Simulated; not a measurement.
# TbC, PBE: a self-consistent calculation at fixed positions

Program: an electronic-structure code (development build), plane waves with its own PAW datasets. The system is an isolated atom, molecule or cluster in a periodic box.

## Input

Lengths are in Å, energies in eV and positions fractional. Keys for the starting density, mixing and convergence are left out.

```yaml
crystal:
  lattice:
    - [10.838387, 0.0, 0.0]
    - [0.0, 8.173776, 0.0]
    - [0.0, 0.0, 9.28413]
  atoms:
    - { symbol: Tb, position: [0.482584, 0.690376, 0.924609] }
    - { symbol: C, position: [0.662038, 0.625651, 0.738005] }
kpoints:
  mp_grid: { grid: [1, 1, 1], shift: [0.0, 0.0, 0.0] }
magnetization:
  spin_polarized: false
scf:
  occupations: { method: fermi_dirac }
  lower_state_search: "off"
hamiltonian:
  pseudopotentials: { kind: paw }
  xc: pbe
basis:
  ecutwfc: 420
```

## Result

- Free energy: -10181.2399 eV per cell, -5090.6200 eV per atom (its zero depends on the PAW datasets)
- Energy extrapolated to zero smearing: -10180.7074 eV per cell
- Valence electrons: 23
- k-points at the start of the run: 1
- Spin: not polarised

Electrons near each atom are the smooth valence density's integral over a sphere (radii in Å: Tb 1.40, C 1.06). The spheres may overlap, only waves up to 11 Å⁻¹ are summed, and the values aren't ionic charges.

| Atom | Electrons |
|---|---|
| Tb 1 | 16.78 |
| C 2 | 3.04 |

Long-wave Fourier components of the smooth valence density, as its integral over the cell times exp(-iG·r), in electrons:

| h k l | d, Å | Re | Im |
|---|---|---|---|
| 1 0 0 | 10.838 | -19.8 | 1.62 |
| 0 0 1 | 9.284 | 15.2 | 12.0 |
| 0 1 0 | 8.174 | -9.09 | 18.8 |
| 1 0 1 | 7.051 | -17.1 | -11.5 |
| 1 0 -1 | 7.051 | -12.0 | 7.72 |
| 1 1 0 | 6.526 | 6.78 | -18.2 |
| 1 -1 0 | 6.526 | 7.99 | 15.0 |
| 0 1 1 | 6.135 | -14.6 | 7.88 |
| 0 1 -1 | 6.135 | 4.42 | 18.6 |
| 2 0 0 | 5.419 | 13.7 | 0.23 |
| 1 1 1 | 5.339 | 16.3 | -9.57 |
| 1 1 -1 | 5.339 | -3.19 | -14.5 |
| 1 -1 1 | 5.339 | -2.72 | 18.8 |
| 1 -1 -1 | 5.339 | 9.41 | 8.02 |

This state isn't known to be the ground state.
